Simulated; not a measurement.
# CmAs, PBE: a self-consistent calculation at fixed positions

Program: an electronic-structure code (development build), plane waves with its own PAW datasets. The cell matches entry 1008976 of the Crystallography Open Database, at 1.025 times its volume per atom.

## Input

Lengths are in Å, energies in eV and positions fractional. Keys for the starting density, mixing and convergence are left out.

```yaml
crystal:
  lattice:
    - [0.0, 2.975227, 2.975227]
    - [2.975227, 0.0, 2.975227]
    - [2.975227, 2.975227, 0.0]
  atoms:
    - { symbol: Cm, position: [0.5, 0.5, 0.5] }
    - { symbol: As, position: [0.0, 0.0, 0.0] }
kpoints:
  mp_grid: { grid: [5, 5, 5], shift: [0.0, 0.0, 0.0] }
magnetization:
  spin_polarized: false
scf:
  occupations: { method: fermi_dirac }
  lower_state_search: "off"
hamiltonian:
  pseudopotentials: { kind: paw }
  xc: pbe
basis:
  ecutwfc: 420
```

## Result

- Free energy: -21048.3767 eV per cell, -10524.1884 eV per atom (its zero depends on the PAW datasets)
- Energy extrapolated to zero smearing: -21048.0266 eV per cell
- Valence electrons: 33
- k-points at the start of the run: 10
- Spin: not polarised

Electrons near each atom are the smooth valence density's integral over a sphere (radii in Å: Cm 1.40, As 1.40). The spheres may overlap, only waves up to 11 Å⁻¹ are summed, and the values aren't ionic charges.

| Atom | Electrons |
|---|---|
| Cm 1 | 15.41 |
| As 2 | 14.17 |

Long-wave Fourier components of the smooth valence density, as its integral over the cell times exp(-iG·r), in electrons:

| h k l | d, Å | Re | Im |
|---|---|---|---|
| 0 1 0 | 3.436 | 0.09 | 0.00 |
| 1 0 0 | 3.436 | 0.09 | 0.00 |
| 1 1 1 | 3.436 | 0.09 | 0.00 |
| 0 0 1 | 3.436 | 0.09 | 0.00 |
| 0 1 1 | 2.975 | 19.5 | 0.00 |
| 1 0 1 | 2.975 | 19.5 | 0.00 |
| 1 1 0 | 2.975 | 19.5 | 0.00 |
| 1 1 2 | 2.104 | 13.5 | 0.00 |
| 1 -1 0 | 2.104 | 13.5 | 0.00 |
| 0 1 -1 | 2.104 | 13.5 | 0.00 |
| 1 0 -1 | 2.104 | 13.5 | 0.00 |
| 1 2 1 | 2.104 | 13.5 | 0.00 |
| 2 1 1 | 2.104 | 13.5 | 0.00 |
| 0 2 1 | 1.794 | 1.87 | 0.00 |

This state isn't known to be the ground state.
